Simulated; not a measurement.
# CoBCu2Se4, PBE: a self-consistent calculation at fixed positions

Program: an electronic-structure code (development build), plane waves with its own PAW datasets. The cell is a known structure type with other elements put in, then strained and with its atoms displaced. It was generated, and needn't be a real material.

## Input

Lengths are in Å, energies in eV and positions fractional. Keys for the starting density, mixing and convergence are left out.

```yaml
crystal:
  lattice:
    - [-0.046458, 5.773369, -0.127069]
    - [5.312608, -0.046458, -0.165739]
    - [2.795464, 2.987957, -5.378768]
  atoms:
    - { symbol: Co, position: [0.014699, 0.006479, 0.983562] }
    - { symbol: B, position: [0.47731, 0.475608, 0.016515] }
    - { symbol: Cu, position: [0.785563, 0.270283, 0.49206] }
    - { symbol: Cu, position: [0.253967, 0.701582, 0.476291] }
    - { symbol: Se, position: [0.387478, 0.360179, 0.770634] }
    - { symbol: Se, position: [0.606404, 0.133629, 0.268143] }
    - { symbol: Se, position: [0.821956, 0.833019, 0.759963] }
    - { symbol: Se, position: [0.171983, 0.609195, 0.229974] }
kpoints:
  mp_grid: { grid: [4, 4, 4], shift: [0.0, 0.5, 0.0] }
magnetization:
  spin_polarized: false
scf:
  occupations: { method: fermi_dirac }
  lower_state_search: "off"
hamiltonian:
  pseudopotentials: { kind: paw }
  xc: pbe
basis:
  ecutwfc: 420
```

## Result

- Free energy: -40408.0472 eV per cell, -5051.0059 eV per atom (its zero depends on the PAW datasets)
- Energy extrapolated to zero smearing: -40407.9219 eV per cell
- Valence electrons: 122
- k-points at the start of the run: 32
- Spin: not polarised

Electrons near each atom are the smooth valence density's integral over a sphere (radii in Å: Co 1.39, B 1.15, Cu 1.40, Se 1.40). The spheres may overlap, only waves up to 11 Å⁻¹ are summed, and the values aren't ionic charges.

| Atom | Electrons |
|---|---|
| Co 1 | 16.42 |
| B 2 | 2.64 |
| Cu 3 | 18.79 |
| Cu 4 | 18.70 |
| Se 5 | 15.16 |
| Se 6 | 15.01 |
| Se 7 | 15.09 |
| Se 8 | 15.42 |

Long-wave Fourier components of the smooth valence density, as its integral over the cell times exp(-iG·r), in electrons:

| h k l | d, Å | Re | Im |
|---|---|---|---|
| 0 0 1 | 5.221 | -14.0 | -2.01 |
| 1 0 1 | 5.151 | 1.82 | -2.72 |
| 1 0 0 | 4.952 | 7.48 | -2.25 |
| 0 1 1 | 4.854 | 15.5 | 3.66 |
| 0 1 0 | 4.614 | 2.32 | -1.73 |
| 1 -1 0 | 3.942 | -14.5 | 7.42 |
| 1 1 1 | 3.868 | -12.4 | -8.46 |
| 1 1 2 | 3.229 | 42.7 | -38.1 |
| 1 -1 -1 | 3.168 | 40.6 | -53.7 |
| 1 -1 1 | 3.124 | 49.0 | 40.8 |
| 1 0 2 | 3.043 | 20.4 | -2.96 |
| 1 1 0 | 2.999 | 36.4 | 38.9 |
| 0 1 2 | 2.998 | 9.36 | 2.10 |
| 1 0 -1 | 2.920 | 15.9 | -4.57 |

This state isn't known to be the ground state.
